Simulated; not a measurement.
# F5AuO2, r2SCAN: a self-consistent calculation at fixed positions

Program: an electronic-structure code (development build), plane waves with its own PAW datasets. The cell is a crystal's, with a point defect. It was generated, and needn't be a real material.

## Input

Lengths are in Å, energies in eV and positions fractional. Keys for the starting density, mixing and convergence are left out.

```yaml
crystal:
  lattice:
    - [4.896358, 0.107054, 0.035607]
    - [-0.928725, 4.869287, 0.015925]
    - [-0.041587, -1.000582, 4.804279]
  atoms:
    - { symbol: F, position: [0.318677, 0.947495, 0.202094] }
    - { symbol: F, position: [0.701271, 0.057462, 0.812576] }
    - { symbol: Au, position: [0.00692, 0.00539, 0.00313] }
    - { symbol: F, position: [0.229043, 0.325939, 0.914119] }
    - { symbol: F, position: [0.780552, 0.67757, 0.089267] }
    - { symbol: O, position: [0.468329, 0.588537, 0.450912] }
    - { symbol: O, position: [0.538548, 0.435456, 0.550688] }
    - { symbol: F, position: [0.913086, 0.239614, 0.322706] }
kpoints:
  mp_grid: { grid: [4, 4, 4], shift: [0.0, 0.0, 0.0] }
magnetization:
  spin_polarized: false
scf:
  occupations: { method: fermi_dirac }
  lower_state_search: "off"
hamiltonian:
  pseudopotentials: { kind: paw }
  xc: r2scan
basis:
  ecutwfc: 500
```

## Result

- Free energy: -18333.2922 eV per cell, -2291.6615 eV per atom (its zero depends on the PAW datasets)
- Energy extrapolated to zero smearing: -18333.1692 eV per cell
- Valence electrons: 66
- k-points at the start of the run: 36
- Spin: not polarised

Electrons near each atom are the smooth valence density's integral over a sphere (radii in Å: F 0.96, Au 1.40, O 0.95). The spheres may overlap, only waves up to 11 Å⁻¹ are summed, and the values aren't ionic charges.

| Atom | Electrons |
|---|---|
| F 1 | 6.71 |
| F 2 | 6.74 |
| Au 3 | 18.67 |
| F 4 | 6.70 |
| F 5 | 6.68 |
| O 6 | 6.26 |
| O 7 | 6.25 |
| F 8 | 6.68 |

Long-wave Fourier components of the smooth valence density, as its integral over the cell times exp(-iG·r), in electrons:

| h k l | d, Å | Re | Im |
|---|---|---|---|
| 1 0 0 | 4.826 | 8.06 | 3.12 |
| 0 0 1 | 4.809 | 18.0 | -6.36 |
| 0 1 0 | 4.790 | 12.8 | -6.37 |
| 0 1 -1 | 3.793 | 14.7 | 2.39 |
| 1 -1 0 | 3.732 | 19.3 | 5.75 |
| 1 0 -1 | 3.476 | 21.1 | 2.63 |
| 1 0 1 | 3.341 | 16.4 | -5.74 |
| 1 -1 1 | 3.144 | 6.86 | 0.42 |
| 1 1 0 | 3.143 | 12.2 | -5.81 |
| 0 1 1 | 3.099 | 22.9 | 0.42 |
| 1 1 -1 | 2.842 | 9.62 | 4.50 |
| 1 -1 -1 | 2.785 | 15.8 | -4.75 |
| 1 1 1 | 2.461 | -20.7 | 0.68 |
| 2 0 0 | 2.413 | 1.72 | 4.50 |

This state isn't known to be the ground state.
